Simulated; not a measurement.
# LuKS2, a composed functional: a self-consistent calculation at fixed positions

Program: an electronic-structure code (development build), plane waves with its own PAW datasets. The cell is strained, with displaced atoms. It was generated, and needn't be a real material.

## Input

Lengths are in Å, energies in eV and positions fractional. Keys for the starting density, mixing and convergence are left out.

```yaml
crystal:
  lattice:
    - [3.861836, 0.097915, -0.058211]
    - [-1.846121, 3.397348, 0.013118]
    - [-2.010116, 1.065731, 7.456327]
  atoms:
    - { symbol: Lu, position: [0.497102, 0.534949, 0.497905] }
    - { symbol: K, position: [0.02142, 0.999447, 0.989095] }
    - { symbol: S, position: [0.225826, 0.715129, 0.71349] }
    - { symbol: S, position: [0.751242, 0.200453, 0.295013] }
kpoints:
  mp_grid: { grid: [3, 3, 2], shift: [0, 0, 0] }
magnetization:
  spin_polarized: false
scf:
  occupations: { method: fermi_dirac }
hamiltonian:
  pseudopotentials: { kind: paw }
  xc: { preset: r2scan0, exx: 0.149 }
basis:
  ecutwfc: 500
```

## Result

The hybrid ran on the mesh above. Its free energy and density were then corrected to a 5×5×3 mesh, by adding the change that an r2SCAN run showed between the two meshes.

- Free energy: -18103.1116 eV per cell, -4525.7779 eV per atom (its zero depends on the PAW datasets)
- Valence electrons: 46
- k-points at the start of the run: 10
- Spin: not polarised

Electrons near each atom are the smooth valence density's integral over a sphere (radii in Å: Lu 1.40, K 1.40, S 1.32). The spheres may overlap, only waves up to 11 Å⁻¹ are summed, and the values aren't ionic charges.

| Atom | Electrons |
|---|---|
| Lu 1 | 22.80 |
| K 2 | 7.87 |
| S 3 | 5.45 |
| S 4 | 5.44 |

Long-wave Fourier components of the smooth valence density, as its integral over the cell times exp(-iG·r), in electrons:

| h k l | d, Å | Re | Im |
|---|---|---|---|
| 0 0 1 | 7.430 | -17.9 | 0.32 |
| 0 0 2 | 3.715 | 18.5 | 1.65 |
| 0 1 0 | 3.407 | -12.0 | 4.11 |
| 1 0 0 | 3.383 | -12.2 | -1.05 |
| 1 0 -1 | 3.314 | 17.2 | -1.65 |
| 0 1 1 | 3.282 | 17.1 | -4.78 |
| 1 -1 -1 | 3.271 | -11.3 | -5.27 |
| 1 -1 0 | 3.143 | 16.7 | 4.57 |
| 0 1 -1 | 2.940 | 26.2 | -2.77 |
| 1 0 1 | 2.888 | 26.4 | 0.42 |
| 1 -1 -2 | 2.863 | 25.5 | 1.54 |
| 1 0 -2 | 2.763 | -9.88 | -0.86 |
| 0 1 2 | 2.714 | -9.34 | 4.20 |
| 1 -1 1 | 2.624 | -9.41 | -4.62 |

This state isn't known to be the ground state.
